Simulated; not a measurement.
# F6CuPd, r2SCAN: a self-consistent calculation at fixed positions

Program: an electronic-structure code (development build), plane waves with its own PAW datasets. The cell is a known structure type with other elements put in, at an estimated volume. It was generated, and needn't be a real material.

## Input

Lengths are in Å, energies in eV and positions fractional. Keys for the starting density, mixing and convergence are left out.

```yaml
crystal:
  lattice:
    - [4.875938, 0.0, 0.0]
    - [-2.437969, 4.222687, 0.0]
    - [-2.437969, 1.407562, 4.603989]
  atoms:
    - { symbol: F, position: [0.25, 0.083, 0.751] }
    - { symbol: F, position: [0.917, 0.416, 0.751] }
    - { symbol: F, position: [0.584, 0.75, 0.751] }
    - { symbol: F, position: [0.75, 0.917, 0.249] }
    - { symbol: F, position: [0.083, 0.584, 0.249] }
    - { symbol: F, position: [0.416, 0.25, 0.249] }
    - { symbol: Cu, position: [0.5, 0.5, 0.5] }
    - { symbol: Pd, position: [0.0, 0.0, 0.0] }
kpoints:
  mp_grid: { grid: [5, 5, 4], shift: [0.0, 0.0, 0.0] }
magnetization:
  spin_polarized: false
scf:
  occupations: { method: methfessel_paxton, width: 0.0326 }
  lower_state_search: "off"
hamiltonian:
  pseudopotentials: { kind: paw }
  xc: r2scan
basis:
  ecutwfc: 500
```

## Result

- Free energy: -18470.2952 eV per cell, -2308.7869 eV per atom (its zero depends on the PAW datasets)
- Energy extrapolated to zero smearing: -18470.2951 eV per cell
- Valence electrons: 79
- k-points at the start of the run: 51
- Spin: not polarised

Electrons near each atom are the smooth valence density's integral over a sphere (radii in Å: F 0.96, Cu 1.40, Pd 1.40). The spheres may overlap, only waves up to 11 Å⁻¹ are summed, and the values aren't ionic charges.

| Atom | Electrons |
|---|---|
| F 1 | 6.68 |
| F 2 | 6.68 |
| F 3 | 6.68 |
| F 4 | 6.68 |
| F 5 | 6.68 |
| F 6 | 6.68 |
| Cu 7 | 18.72 |
| Pd 8 | 17.49 |

Long-wave Fourier components of the smooth valence density, as the integral over the cell of the density times exp(-iG·r), in electrons:

| h k l | d, Å | Re | Im |
|---|---|---|---|
| 0 0 1 | 4.604 | -1.86 | 0.00 |
| 1 0 0 | 4.038 | -2.32 | 0.00 |
| 1 -1 -1 | 4.038 | -2.32 | 0.00 |
| 0 1 0 | 4.038 | -2.32 | 0.00 |
| 1 0 -1 | 3.603 | 28.0 | 0.00 |
| 0 1 1 | 3.603 | 28.0 | 0.00 |
| 1 -1 0 | 3.603 | 28.0 | 0.00 |
| 0 1 -1 | 2.673 | 23.8 | 0.00 |
| 1 0 1 | 2.673 | 23.8 | 0.00 |
| 1 -1 -2 | 2.673 | 23.8 | 0.00 |
| 1 1 0 | 2.438 | 8.18 | 0.00 |
| 2 -1 -1 | 2.438 | 8.18 | 0.00 |
| 1 -2 -1 | 2.438 | 8.18 | 0.00 |
| 0 1 2 | 2.312 | -3.70 | 0.00 |

This state isn't known to be the ground state.
